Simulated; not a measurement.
# C3OSN2H10, r2SCAN: a self-consistent calculation at fixed positions

Program: an electronic-structure code (development build), plane waves with its own PAW datasets. The system is an isolated atom, molecule or cluster in a periodic box.

## Input

Lengths are in Å, energies in eV and positions fractional. Keys for the starting density, mixing and convergence are left out.

```yaml
crystal:
  lattice:
    - [15.317212, 0.0, 0.0]
    - [0.0, 14.959349, 0.0]
    - [0.0, 0.0, 14.237524]
  atoms:
    - { symbol: C, position: [0.362306072, 0.59751196, 0.423433631] }
    - { symbol: O, position: [0.456901495, 0.596511444, 0.415464537] }
    - { symbol: S, position: [0.485940992, 0.492328506, 0.379846748] }
    - { symbol: C, position: [0.483557999, 0.44242055, 0.501809286] }
    - { symbol: "N", position: [0.531721174, 0.49475226, 0.570089427] }
    - { symbol: C, position: [0.628291868, 0.467415907, 0.551647014] }
    - { symbol: "N", position: [0.639129556, 0.380546137, 0.594724777] }
    - { symbol: H, position: [0.340996474, 0.551071062, 0.480981018] }
    - { symbol: H, position: [0.330906165, 0.586445045, 0.356000111] }
    - { symbol: H, position: [0.34319065, 0.66117776, 0.449245686] }
    - { symbol: H, position: [0.416626102, 0.437336993, 0.518309376] }
    - { symbol: H, position: [0.505757691, 0.369153467, 0.491186371] }
    - { symbol: H, position: [0.521112783, 0.481728107, 0.632329831] }
    - { symbol: H, position: [0.669093835, 0.510579981, 0.582929541] }
    - { symbol: H, position: [0.646987865, 0.46911736, 0.477696016] }
    - { symbol: H, position: [0.631199989, 0.33882224, 0.540990622] }
    - { symbol: H, position: [0.598393254, 0.367477605, 0.643999889] }
kpoints:
  mp_grid: { grid: [1, 1, 1], shift: [0.0, 0.0, 0.0] }
magnetization:
  spin_polarized: false
scf:
  occupations: { method: cold, width: 0.0221 }
  lower_state_search: "off"
hamiltonian:
  pseudopotentials: { kind: paw }
  xc: r2scan
basis:
  ecutwfc: 500
```

## Result

- Free energy: -3156.8050 eV per cell, -185.6944 eV per atom (its zero depends on the PAW datasets)
- Energy extrapolated to zero smearing: -3156.8050 eV per cell
- Valence electrons: 44
- k-points at the start of the run: 1
- Spin: not polarised

Electrons near each atom are the smooth valence density's integral over a sphere (radii in Å: C 1.06, O 0.95, S 1.32, N 1.02, H 0.66). The spheres may overlap, only waves up to 11 Å⁻¹ are summed, and the values aren't ionic charges.

| Atom | Electrons |
|---|---|
| C 1 | 4.69 |
| O 2 | 5.84 |
| S 3 | 5.74 |
| C 4 | 4.54 |
| N 5 | 5.52 |
| C 6 | 4.79 |
| N 7 | 5.61 |
| H 8 | 0.85 |
| H 9 | 0.89 |
| H 10 | 0.92 |
| H 11 | 0.94 |
| H 12 | 0.82 |
| H 13 | 1.17 |
| H 14 | 1.02 |
| H 15 | 0.88 |
| H 16 | 1.02 |
| H 17 | 1.08 |

Long-wave Fourier components of the smooth valence density, as its integral over the cell times exp(-iG·r), in electrons:

| h k l | d, Å | Re | Im |
|---|---|---|---|
| 1 0 0 | 15.317 | -35.5 | 2.30 |
| 0 1 0 | 14.959 | -37.8 | -1.48 |
| 0 0 1 | 14.238 | -37.4 | -1.74 |
| 1 1 0 | 10.702 | 38.7 | -0.97 |
| 1 -1 0 | 10.702 | 23.0 | -3.12 |
| 1 0 1 | 10.428 | 22.3 | 0.21 |
| 1 0 -1 | 10.428 | 38.0 | -4.25 |
| 0 1 1 | 10.313 | 38.3 | 3.02 |
| 0 1 -1 | 10.313 | 25.9 | -0.31 |
| 1 1 1 | 8.555 | -30.8 | -0.85 |
| 1 1 -1 | 8.555 | -34.6 | 2.52 |
| 1 -1 1 | 8.555 | -8.89 | 0.55 |
| 1 -1 -1 | 8.555 | -30.3 | 5.25 |
| 2 0 0 | 7.659 | 17.0 | -2.36 |

This state isn't known to be the ground state.
